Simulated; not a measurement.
# Er2CuO4, PBE: a self-consistent calculation at fixed positions

Program: an electronic-structure code (development build), plane waves with its own PAW datasets. The cell is a known structure type with other elements put in, then strained and with its atoms displaced. It was generated, and needn't be a real material.

## Input

Lengths are in Å, energies in eV and positions fractional. Keys for the starting density, mixing and convergence are left out.

```yaml
crystal:
  lattice:
    - [-0.023543, 3.982836, 0.018163]
    - [3.811165, -0.023543, -0.004348]
    - [1.900521, 1.951619, -5.946337]
  atoms:
    - { symbol: Er, position: [0.337065, 0.354921, 0.290675] }
    - { symbol: Er, position: [0.647676, 0.665514, 0.70161] }
    - { symbol: Cu, position: [0.990656, 0.993815, 0.007113] }
    - { symbol: O, position: [0.504808, 0.981762, 0.013882] }
    - { symbol: O, position: [0.99588, 0.506548, 0.016775] }
    - { symbol: O, position: [0.769162, 0.262902, 0.493561] }
    - { symbol: O, position: [0.233981, 0.759746, 0.501971] }
kpoints:
  mp_grid: { grid: [5, 5, 3], shift: [0.5, 0.5, 0.0] }
magnetization:
  spin_polarized: false
scf:
  occupations: { method: fermi_dirac }
  lower_state_search: "off"
hamiltonian:
  pseudopotentials: { kind: paw }
  xc: pbe
basis:
  ecutwfc: 420
```

## Result

- Free energy: -33073.0415 eV per cell, -4724.7202 eV per atom (its zero depends on the PAW datasets)
- Energy extrapolated to zero smearing: -33072.5014 eV per cell
- Valence electrons: 87
- k-points at the start of the run: 38
- Spin: not polarised

Electrons near each atom are the smooth valence density's integral over a sphere (radii in Å: Er 1.40, Cu 1.40, O 0.95). The spheres may overlap, only waves up to 11 Å⁻¹ are summed, and the values aren't ionic charges.

| Atom | Electrons |
|---|---|
| Er 1 | 20.02 |
| Er 2 | 19.97 |
| Cu 3 | 19.17 |
| O 4 | 5.63 |
| O 5 | 5.66 |
| O 6 | 5.66 |
| O 7 | 5.65 |

Long-wave Fourier components of the smooth valence density, as the integral over the cell of the density times exp(-iG·r), in electrons:

| h k l | d, Å | Re | Im |
|---|---|---|---|
| 0 0 1 | 5.953 | 6.68 | -2.29 |
| 1 0 0 | 3.787 | -1.59 | 0.31 |
| 1 0 1 | 3.766 | -6.13 | -1.11 |
| 0 1 1 | 3.632 | -5.27 | 1.62 |
| 0 1 0 | 3.627 | -2.66 | 2.55 |
| 0 0 2 | 2.977 | 7.72 | -3.94 |
| 1 0 -1 | 2.824 | 39.3 | 2.41 |
| 1 0 2 | 2.798 | 39.7 | 2.09 |
| 1 -1 0 | 2.770 | 24.2 | 3.17 |
| 0 1 2 | 2.752 | 39.4 | -0.30 |
| 0 1 -1 | 2.746 | 39.9 | -0.59 |
| 1 1 1 | 2.737 | 24.1 | 2.05 |
| 1 -1 -1 | 2.519 | 6.31 | 0.16 |
| 1 -1 1 | 2.504 | 6.41 | 0.37 |

This state isn't known to be the ground state. Spin polarisation was switched off, and a magnetic state may lie much lower.
